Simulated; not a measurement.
# CuAgFe2S4, r2SCAN: a self-consistent calculation at fixed positions

Program: an electronic-structure code (development build), plane waves with its own PAW datasets. The cell is a crystal's, with a point defect. It was generated, and needn't be a real material.

## Input

Lengths are in Å, energies in eV and positions fractional. Keys for the starting density, mixing and convergence are left out.

```yaml
crystal:
  lattice:
    - [0.076971, 5.453824, 0.060174]
    - [5.506102, 0.076971, 0.010271]
    - [2.781413, 2.70609, -5.545132]
  atoms:
    - { symbol: Cu, position: [0.983627, 0.001184, 0.021803] }
    - { symbol: Ag, position: [0.752244, 0.236256, 0.499441] }
    - { symbol: Fe, position: [0.501333, 0.494877, 0.004704] }
    - { symbol: Fe, position: [0.261994, 0.789159, 0.461447] }
    - { symbol: S, position: [0.381985, 0.353754, 0.770818] }
    - { symbol: S, position: [0.612643, 0.13519, 0.232551] }
    - { symbol: S, position: [0.862565, 0.848865, 0.73958] }
    - { symbol: S, position: [0.111717, 0.620308, 0.27782] }
kpoints:
  mp_grid: { grid: [4, 4, 3], shift: [0.0, 0.0, 0.0] }
magnetization:
  spin_polarized: false
scf:
  occupations: { method: fermi_dirac }
  lower_state_search: "off"
hamiltonian:
  pseudopotentials: { kind: paw }
  xc: r2scan
basis:
  ecutwfc: 500
```

## Result

- Free energy: -26828.9216 eV per cell, -3353.6152 eV per atom (its zero depends on the PAW datasets)
- Energy extrapolated to zero smearing: -26828.7917 eV per cell
- Valence electrons: 94
- k-points at the start of the run: 26
- Spin: not polarised

Electrons near each atom are the smooth valence density's integral over a sphere (radii in Å: Cu 1.40, Ag 1.40, Fe 1.40, S 1.32). The spheres may overlap, only waves up to 11 Å⁻¹ are summed, and the values aren't ionic charges.

| Atom | Electrons |
|---|---|
| Cu 1 | 18.38 |
| Ag 2 | 18.25 |
| Fe 3 | 15.57 |
| Fe 4 | 15.51 |
| S 5 | 5.29 |
| S 6 | 5.50 |
| S 7 | 5.37 |
| S 8 | 5.39 |

Long-wave Fourier components of the smooth valence density, as its integral over the cell times exp(-iG·r), in electrons:

| h k l | d, Å | Re | Im |
|---|---|---|---|
| 0 0 1 | 5.579 | 1.00 | -6.17 |
| 0 1 0 | 4.943 | 7.46 | -3.38 |
| 1 0 0 | 4.940 | 1.89 | 4.52 |
| 0 1 1 | 4.930 | 1.44 | -1.79 |
| 1 0 1 | 4.857 | -1.25 | -2.61 |
| 1 1 1 | 3.929 | 1.51 | -1.60 |
| 1 -1 0 | 3.820 | 1.49 | -1.16 |
| 1 1 0 | 3.240 | 49.9 | 10.6 |
| 1 1 2 | 3.186 | 51.6 | -11.2 |
| 1 -1 -1 | 3.171 | 51.0 | -9.97 |
| 1 -1 1 | 3.133 | 50.5 | 13.1 |
| 1 0 -1 | 3.104 | 5.45 | 1.67 |
| 0 1 -1 | 3.087 | -2.93 | 2.76 |
| 0 1 2 | 3.077 | 0.95 | -7.00 |

This state isn't known to be the ground state.
